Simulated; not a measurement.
# As8Cu4Ho4, PBE: a self-consistent calculation at fixed positions

Program: an electronic-structure code (development build), plane waves with its own PAW datasets. The cell is strained, with displaced atoms. It was generated, and needn't be a real material.

## Input

Lengths are in Å, energies in eV and positions fractional. Keys for the starting density, mixing and convergence are left out.

```yaml
crystal:
  lattice:
    - [7.627908, -0.062378, -0.09346]
    - [-0.031189, 3.80823, 0.061648]
    - [-0.118538, 0.15638, 9.483878]
  atoms:
    - { symbol: As, position: [0.389775, 0.238594, 0.001751] }
    - { symbol: As, position: [0.873889, 0.257021, 0.991874] }
    - { symbol: As, position: [0.106003, 0.741275, 0.999089] }
    - { symbol: As, position: [0.634446, 0.748596, 0.011818] }
    - { symbol: As, position: [0.118982, 0.261492, 0.656824] }
    - { symbol: As, position: [0.616571, 0.244131, 0.648226] }
    - { symbol: As, position: [0.400425, 0.753179, 0.352944] }
    - { symbol: As, position: [0.872415, 0.776729, 0.34708] }
    - { symbol: Cu, position: [0.392218, 0.204077, 0.497504] }
    - { symbol: Cu, position: [0.870692, 0.225225, 0.49626] }
    - { symbol: Cu, position: [0.116839, 0.719348, 0.507649] }
    - { symbol: Cu, position: [0.628457, 0.74667, 0.489624] }
    - { symbol: Ho, position: [0.119164, 0.280245, 0.235043] }
    - { symbol: Ho, position: [0.636743, 0.224306, 0.208814] }
    - { symbol: Ho, position: [0.377758, 0.74575, 0.763258] }
    - { symbol: Ho, position: [0.866518, 0.742812, 0.757069] }
kpoints:
  mp_grid: { grid: [3, 5, 2], shift: [0.5, 0.0, 0.0] }
magnetization:
  spin_polarized: false
scf:
  occupations: { method: fermi_dirac }
  lower_state_search: "off"
hamiltonian:
  pseudopotentials: { kind: paw }
  xc: pbe
basis:
  ecutwfc: 420
```

## Result

- Free energy: -110627.1332 eV per cell, -6914.1958 eV per atom (its zero depends on the PAW datasets)
- Energy extrapolated to zero smearing: -110625.8767 eV per cell
- Valence electrons: 280
- k-points at the start of the run: 16
- Spin: not polarised

Electrons near each atom are the smooth valence density's integral over a sphere (radii in Å: As 1.40, Cu 1.40, Ho 1.40). The spheres may overlap, only waves up to 11 Å⁻¹ are summed, and the values aren't ionic charges.

| Atom | Electrons |
|---|---|
| As 1 | 14.15 |
| As 2 | 14.29 |
| As 3 | 14.16 |
| As 4 | 14.31 |
| As 5 | 14.45 |
| As 6 | 14.54 |
| As 7 | 14.54 |
| As 8 | 14.50 |
| Cu 9 | 19.09 |
| Cu 10 | 19.04 |
| Cu 11 | 18.95 |
| Cu 12 | 19.26 |
| Ho 13 | 19.06 |
| Ho 14 | 19.27 |
| Ho 15 | 19.08 |
| Ho 16 | 19.13 |

Long-wave Fourier components of the smooth valence density, as its integral over the cell times exp(-iG·r), in electrons:

| h k l | d, Å | Re | Im |
|---|---|---|---|
| 0 0 1 | 9.478 | -40.2 | -0.52 |
| 1 0 0 | 7.625 | -1.18 | 9.72 |
| 1 0 -1 | 6.013 | -3.06 | -0.34 |
| 1 0 1 | 5.872 | 4.61 | 2.05 |
| 0 0 2 | 4.739 | 35.0 | -5.91 |
| 1 0 -2 | 4.070 | -3.97 | 2.91 |
| 1 0 2 | 3.982 | -1.53 | 4.51 |
| 2 0 0 | 3.813 | 9.91 | -0.50 |
| 0 1 0 | 3.806 | 3.43 | 0.89 |
| 0 1 1 | 3.572 | -26.9 | -6.96 |
| 2 0 -1 | 3.567 | 20.7 | -2.16 |
| 2 0 1 | 3.508 | -28.0 | -3.59 |
| 0 1 -1 | 3.493 | 17.2 | -1.08 |
| 1 -1 0 | 3.427 | -7.87 | 5.10 |

This state isn't known to be the ground state.
